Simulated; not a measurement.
# Pr4Sn4Mg2, PBE: a self-consistent calculation at fixed positions

Program: an electronic-structure code (development build), plane waves with its own PAW datasets. The cell is a known structure type with other elements put in, then strained and with its atoms displaced. It was generated, and needn't be a real material.

## Input

Lengths are in Å, energies in eV and positions fractional. Keys for the starting density, mixing and convergence are left out.

```yaml
crystal:
  lattice:
    - [8.058202, 0.003337, -0.033811]
    - [0.003337, 7.844418, -0.078566]
    - [-0.019914, -0.046274, 4.740354]
  atoms:
    - { symbol: Pr, position: [0.178828, 0.686637, 0.501646] }
    - { symbol: Pr, position: [0.322924, 0.174285, 0.509148] }
    - { symbol: Pr, position: [0.818134, 0.321097, 0.50445] }
    - { symbol: Pr, position: [0.677067, 0.825994, 0.498867] }
    - { symbol: Sn, position: [0.374445, 0.880374, 0.998323] }
    - { symbol: Sn, position: [0.121076, 0.380562, 0.012766] }
    - { symbol: Sn, position: [0.62081, 0.114708, 0.000182] }
    - { symbol: Sn, position: [0.874985, 0.623755, 0.987196] }
    - { symbol: Mg, position: [0.999333, 0.002747, 5.9e-05] }
    - { symbol: Mg, position: [0.497961, 0.501147, 0.994794] }
kpoints:
  mp_grid: { grid: [3, 3, 4], shift: [0.5, 0.0, 0.5] }
magnetization:
  spin_polarized: false
scf:
  occupations: { method: fermi_dirac }
  lower_state_search: "off"
hamiltonian:
  pseudopotentials: { kind: paw }
  xc: pbe
basis:
  ecutwfc: 420
```

## Result

- Free energy: -55685.9878 eV per cell, -5568.5988 eV per atom (its zero depends on the PAW datasets)
- Energy extrapolated to zero smearing: -55684.9459 eV per cell
- Valence electrons: 128
- k-points at the start of the run: 18
- Spin: not polarised

Electrons near each atom are the smooth valence density's integral over a sphere (radii in Å: Pr 1.40, Sn 1.40, Mg 1.40). The spheres may overlap, only waves up to 11 Å⁻¹ are summed, and the values aren't ionic charges.

| Atom | Electrons |
|---|---|
| Pr 1 | 10.37 |
| Pr 2 | 10.37 |
| Pr 3 | 10.36 |
| Pr 4 | 10.37 |
| Sn 5 | 12.41 |
| Sn 6 | 12.36 |
| Sn 7 | 12.40 |
| Sn 8 | 12.37 |
| Mg 9 | 8.78 |
| Mg 10 | 8.77 |

Long-wave Fourier components of the smooth valence density, as its integral over the cell times exp(-iG·r), in electrons:

| h k l | d, Å | Re | Im |
|---|---|---|---|
| 1 0 0 | 8.058 | -0.41 | -0.04 |
| 0 1 0 | 7.843 | 1.59 | 0.67 |
| 1 1 0 | 5.622 | -14.2 | -0.25 |
| 1 -1 0 | 5.618 | -14.7 | -0.30 |
| 0 0 1 | 4.739 | 25.0 | 1.18 |
| 1 0 -1 | 4.100 | 0.99 | 0.22 |
| 0 1 -1 | 4.092 | 0.30 | 0.31 |
| 1 0 1 | 4.070 | -0.46 | -0.57 |
| 2 0 0 | 4.029 | -2.60 | 0.11 |
| 0 1 1 | 4.021 | -0.97 | 0.05 |
| 0 2 0 | 3.922 | -0.28 | 0.16 |
| 1 1 -1 | 3.660 | -0.12 | -0.01 |
| 1 -1 1 | 3.638 | 3.34 | 0.92 |
| 1 -1 -1 | 3.608 | -0.45 | 0.62 |

This state isn't known to be the ground state.
